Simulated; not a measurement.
# Sb2Os, a composed functional: a self-consistent calculation at fixed positions

Program: an electronic-structure code (development build), plane waves with its own PAW datasets. The cell is a known structure type with other elements put in, at an estimated volume. It was generated, and needn't be a real material.

## Input

Lengths are in Å, energies in eV and positions fractional. Keys for the starting density, mixing and convergence are left out.

```yaml
crystal:
  lattice:
    - [0.0, 3.63106778, 0.0]
    - [3.61258951, 0.0, 0.0]
    - [1.80629475, 1.81553439, -4.43316031]
  atoms:
    - { symbol: Sb, position: [0.339, 0.339, 0.322] }
    - { symbol: Sb, position: [0.661, 0.661, 0.678] }
    - { symbol: Os, position: [0.0, 0.0, 0.0] }
kpoints:
  mp_grid: { grid: [5, 5, 4], shift: [0.0, 0.0, 0.0] }
magnetization:
  spin_polarized: false
scf:
  occupations: { method: fermi_dirac, width: 0.0632 }
  lower_state_search: "off"
hamiltonian:
  pseudopotentials: { kind: paw }
  xc: { exchange: { slater: 0.61, rpbe: 0.39 }, correlation: pbe }
basis:
  ecutwfc: 420
```

## Result

- Free energy: -23894.9102 eV per cell, -7964.9701 eV per atom (its zero depends on the PAW datasets)
- Energy extrapolated to zero smearing: -23894.8947 eV per cell
- Valence electrons: 46
- k-points at the start of the run: 51
- Spin: not polarised

Electrons near each atom are the smooth valence density's integral over a sphere (radii in Å: Sb 1.40, Os 1.40). The spheres may overlap, only waves up to 11 Å⁻¹ are summed, and the values aren't ionic charges.

| Atom | Electrons |
|---|---|
| Sb 1 | 13.23 |
| Sb 2 | 13.23 |
| Os 3 | 14.72 |

Long-wave Fourier components of the smooth valence density, as its integral over the cell times exp(-iG·r), in electrons:

| h k l | d, Å | Re | Im |
|---|---|---|---|
| 0 0 1 | 4.433 | 2.30 | 0.00 |
| 1 0 0 | 3.360 | -0.10 | 0.00 |
| 1 0 1 | 3.360 | -0.10 | 0.00 |
| 0 1 1 | 3.345 | -0.10 | 0.00 |
| 0 1 0 | 3.345 | -0.11 | 0.00 |
| 1 1 1 | 2.561 | 22.8 | 0.00 |
| 1 -1 0 | 2.561 | 22.8 | 0.00 |
| 1 0 2 | 2.292 | 20.0 | 0.00 |
| 1 0 -1 | 2.292 | 20.0 | 0.00 |
| 0 1 2 | 2.288 | 20.0 | 0.00 |
| 0 1 -1 | 2.288 | 20.0 | 0.00 |
| 1 1 0 | 2.218 | 0.25 | 0.00 |
| 1 1 2 | 2.218 | 0.24 | 0.00 |
| 1 -1 1 | 2.218 | 0.24 | 0.00 |

This state isn't known to be the ground state.
